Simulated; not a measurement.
# Yb2C8H6, r2SCAN: a self-consistent calculation at fixed positions

Program: an electronic-structure code (development build), plane waves with its own PAW datasets. The cell is a known structure type with other elements put in, then strained and with its atoms displaced. It was generated, and needn't be a real material.

## Input

Lengths are in Å, energies in eV and positions fractional. Keys for the starting density, mixing and convergence are left out.

```yaml
crystal:
  lattice:
    - [2.44516, 4.229666, -0.038187]
    - [-2.595427, 4.316417, 0.01281]
    - [-0.064676, -0.018582, 6.459456]
  atoms:
    - { symbol: Yb, position: [0.984137, 0.978491, 0.998256] }
    - { symbol: Yb, position: [0.00405, 0.991492, 0.506164] }
    - { symbol: C, position: [0.332519, 0.328914, 0.248758] }
    - { symbol: C, position: [0.669389, 0.67061, 0.760047] }
    - { symbol: C, position: [0.307031, 0.08514, 0.249775] }
    - { symbol: C, position: [0.917921, 0.411271, 0.758499] }
    - { symbol: C, position: [0.609692, 0.299018, 0.25199] }
    - { symbol: C, position: [0.675834, 0.933989, 0.756703] }
    - { symbol: C, position: [0.087735, 0.591154, 0.251454] }
    - { symbol: C, position: [0.38939, 0.689441, 0.759414] }
    - { symbol: H, position: [0.50973, 0.915632, 0.254792] }
    - { symbol: H, position: [0.077297, 0.435221, 0.739295] }
    - { symbol: H, position: [0.567404, 0.52131, 0.24834] }
    - { symbol: H, position: [0.460483, 0.096061, 0.752484] }
    - { symbol: H, position: [0.898843, 0.564139, 0.235065] }
    - { symbol: H, position: [0.43863, 0.467781, 0.751892] }
kpoints:
  mp_grid: { grid: [4, 4, 3], shift: [0.5, 0.5, 0.5] }
magnetization:
  spin_polarized: false
scf:
  occupations: { method: fermi_dirac }
  lower_state_search: standard
hamiltonian:
  pseudopotentials: { kind: paw }
  xc: r2scan
basis:
  ecutwfc: 500
```

## Result

- Free energy: -29707.3618 eV per cell, -1856.7101 eV per atom (its zero depends on the PAW datasets)
- Energy extrapolated to zero smearing: -29707.2151 eV per cell
- Valence electrons: 86
- k-points at the start of the run: 24
- Spin: not polarised

Electrons near each atom are the smooth valence density's integral over a sphere (radii in Å: Yb 1.40, C 1.06, H 0.66). The spheres may overlap, only waves up to 11 Å⁻¹ are summed, and the values aren't ionic charges.

| Atom | Electrons |
|---|---|
| Yb 1 | 22.26 |
| Yb 2 | 22.19 |
| C 3 | 5.60 |
| C 4 | 5.41 |
| C 5 | 4.70 |
| C 6 | 4.80 |
| C 7 | 4.63 |
| C 8 | 4.65 |
| C 9 | 4.68 |
| C 10 | 4.59 |
| H 11 | 1.10 |
| H 12 | 1.26 |
| H 13 | 0.97 |
| H 14 | 1.06 |
| H 15 | 1.02 |
| H 16 | 0.98 |

Long-wave Fourier components of the smooth valence density, as its integral over the cell times exp(-iG·r), in electrons:

| h k l | d, Å | Re | Im |
|---|---|---|---|
| 0 0 1 | 6.458 | 0.80 | 1.07 |
| 0 1 0 | 4.407 | 32.7 | 3.18 |
| 1 0 0 | 4.274 | 32.4 | 1.20 |
| 1 1 0 | 4.271 | 31.3 | 5.20 |
| 0 1 1 | 3.665 | -8.47 | 2.57 |
| 0 1 -1 | 3.616 | 7.80 | 0.94 |
| 1 0 -1 | 3.598 | 7.43 | 1.71 |
| 1 1 -1 | 3.573 | -7.84 | 2.54 |
| 1 1 1 | 3.552 | 6.58 | 4.12 |
| 1 0 1 | 3.531 | -7.71 | 3.24 |
| 0 0 2 | 3.229 | 8.88 | 0.14 |
| 0 1 2 | 2.623 | 33.6 | 2.31 |
| 1 0 -2 | 2.602 | 34.3 | 2.51 |
| 0 1 -2 | 2.587 | 33.9 | 4.01 |

This state isn't known to be the ground state.
